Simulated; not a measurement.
# O6Ba2SbBi, PBE: a self-consistent calculation at fixed positions

Program: an electronic-structure code (development build), plane waves with its own PAW datasets. The cell is strained, with displaced atoms. It was generated, and needn't be a real material.

## Input

Lengths are in Å, energies in eV and positions fractional. Keys for the starting density, mixing and convergence are left out.

```yaml
crystal:
  lattice:
    - [6.016646, 0.213611, -0.017162]
    - [3.177446, 5.168848, -0.035385]
    - [3.039631, 1.762379, 5.251029]
  atoms:
    - { symbol: O, position: [0.221045, 0.283477, 0.757979] }
    - { symbol: O, position: [0.740759, 0.210714, 0.295125] }
    - { symbol: O, position: [0.298767, 0.730407, 0.22642] }
    - { symbol: O, position: [0.784935, 0.696361, 0.268739] }
    - { symbol: O, position: [0.282613, 0.746322, 0.724094] }
    - { symbol: O, position: [0.715679, 0.265901, 0.769628] }
    - { symbol: Ba, position: [0.243814, 0.257823, 0.257235] }
    - { symbol: Ba, position: [0.725018, 0.749766, 0.75336] }
    - { symbol: Sb, position: [0.500857, 0.479547, 0.497418] }
    - { symbol: Bi, position: [0.980708, 0.996143, 0.017345] }
kpoints:
  mp_grid: { grid: [4, 4, 4], shift: [0.5, 0.5, 0.5] }
magnetization:
  spin_polarized: false
scf:
  occupations: { method: methfessel_paxton, width: 0.0216 }
  lower_state_search: "off"
hamiltonian:
  pseudopotentials: { kind: paw }
  xc: pbe
basis:
  ecutwfc: 420
```

## Result

- Free energy: -34188.6275 eV per cell, -3418.8628 eV per atom (its zero depends on the PAW datasets)
- Energy extrapolated to zero smearing: -34188.6275 eV per cell
- Valence electrons: 86
- k-points at the start of the run: 32
- Spin: not polarised

Electrons near each atom are the smooth valence density's integral over a sphere (radii in Å: O 0.95, Ba 1.40, Sb 1.40, Bi 1.40). The spheres may overlap, only waves up to 11 Å⁻¹ are summed, and the values aren't ionic charges.

| Atom | Electrons |
|---|---|
| O 1 | 5.62 |
| O 2 | 5.73 |
| O 3 | 5.67 |
| O 4 | 5.64 |
| O 5 | 5.62 |
| O 6 | 5.66 |
| Ba 7 | 7.36 |
| Ba 8 | 7.37 |
| Sb 9 | 13.38 |
| Bi 10 | 12.89 |

Long-wave Fourier components of the smooth valence density, as the integral over the cell of the density times exp(-iG·r), in electrons:

| h k l | d, Å | Re | Im |
|---|---|---|---|
| 0 0 1 | 5.268 | -1.93 | -1.16 |
| 1 1 1 | 5.029 | 0.61 | -1.07 |
| 0 1 0 | 4.828 | -3.62 | -1.18 |
| 1 0 0 | 4.780 | -3.31 | 1.47 |
| 1 1 0 | 4.442 | 20.3 | 1.84 |
| 0 1 1 | 4.236 | 20.1 | 0.58 |
| 1 0 1 | 4.233 | 20.4 | -2.60 |
| 1 1 2 | 3.155 | 15.4 | 0.34 |
| 0 1 -1 | 3.129 | 14.9 | 2.56 |
| 1 0 -1 | 3.104 | 14.7 | 1.61 |
| 1 2 1 | 3.028 | 14.7 | 1.40 |
| 2 1 1 | 3.003 | 14.4 | 3.81 |
| 1 -1 0 | 2.855 | 13.0 | 1.99 |
| 1 1 -1 | 2.733 | -2.08 | 0.45 |

This state isn't known to be the ground state.
